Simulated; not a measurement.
# K2Au8Sn4, PBE: a self-consistent calculation at fixed positions

Program: an electronic-structure code (development build), plane waves with its own PAW datasets. The cell is strained, with displaced atoms. It was generated, and needn't be a real material.

## Input

Lengths are in Å, energies in eV and positions fractional. Keys for the starting density, mixing and convergence are left out.

```yaml
crystal:
  lattice:
    - [-4.503501, 4.579609, 4.088147]
    - [4.696224, -4.685284, 4.410955]
    - [4.352893, 4.534676, -4.202466]
  atoms:
    - { symbol: K, position: [0.495358, 0.033095, 0.512871] }
    - { symbol: K, position: [0.99445, 0.492167, 0.496389] }
    - { symbol: Au, position: [0.227414, 0.208914, 0.283593] }
    - { symbol: Au, position: [0.769507, 0.072286, 0.03207] }
    - { symbol: Au, position: [0.90206, 0.933889, 0.692183] }
    - { symbol: Au, position: [0.059357, 0.761895, 0.995184] }
    - { symbol: Au, position: [0.7742, 0.460755, 0.038823] }
    - { symbol: Au, position: [0.289015, 0.237498, 0.708885] }
    - { symbol: Au, position: [0.426932, 0.727706, 0.979663] }
    - { symbol: Au, position: [0.579719, 0.589563, 0.302304] }
    - { symbol: Sn, position: [0.591951, 0.601611, 0.695556] }
    - { symbol: Sn, position: [0.415229, 0.093979, 0.996071] }
    - { symbol: Sn, position: [0.906937, 0.891931, 0.296963] }
    - { symbol: Sn, position: [0.114096, 0.404365, 0.014958] }
kpoints:
  mp_grid: { grid: [3, 3, 3], shift: [0.0, 0.0, 0.0] }
magnetization:
  spin_polarized: false
scf:
  occupations: { method: gaussian, width: 0.0666 }
  lower_state_search: "off"
hamiltonian:
  pseudopotentials: { kind: paw }
  xc: pbe
basis:
  ecutwfc: 420
```

## Result

- Free energy: -132369.8503 eV per cell, -9454.9893 eV per atom (its zero depends on the PAW datasets)
- Energy extrapolated to zero smearing: -132369.8414 eV per cell
- Valence electrons: 226
- k-points at the start of the run: 14
- Spin: not polarised

Electrons near each atom are the smooth valence density's integral over a sphere (radii in Å: K 1.40, Au 1.40, Sn 1.40). The spheres may overlap, only waves up to 11 Å⁻¹ are summed, and the values aren't ionic charges.

| Atom | Electrons |
|---|---|
| K 1 | 7.86 |
| K 2 | 7.85 |
| Au 3 | 17.79 |
| Au 4 | 17.84 |
| Au 5 | 17.80 |
| Au 6 | 17.82 |
| Au 7 | 17.84 |
| Au 8 | 17.78 |
| Au 9 | 17.82 |
| Au 10 | 17.83 |
| Sn 11 | 12.16 |
| Sn 12 | 12.18 |
| Sn 13 | 12.23 |
| Sn 14 | 12.14 |

Long-wave Fourier components of the smooth valence density, as its integral over the cell times exp(-iG·r), in electrons:

| h k l | d, Å | Re | Im |
|---|---|---|---|
| 1 -1 0 | 6.522 | 45.2 | -3.95 |
| 0 1 0 | 6.332 | 4.13 | 3.97 |
| 0 0 1 | 6.315 | 48.8 | -5.75 |
| 0 1 -1 | 6.286 | -0.88 | -1.16 |
| 1 0 0 | 6.138 | 1.12 | 3.77 |
| 1 0 -1 | 6.054 | -1.42 | 5.30 |
| 1 -1 1 | 4.554 | -39.0 | 2.78 |
| 1 -1 -1 | 4.519 | -36.7 | 2.65 |
| 1 1 -1 | 4.245 | 29.2 | 1.31 |
| 1 -2 1 | 3.770 | -8.58 | 23.1 |
| 1 -2 0 | 3.770 | 9.66 | 6.54 |
| 0 1 1 | 3.658 | -4.88 | 15.2 |
| 2 -1 0 | 3.647 | -7.30 | -11.3 |
| 0 2 -1 | 3.642 | -4.57 | 2.83 |

This state isn't known to be the ground state.
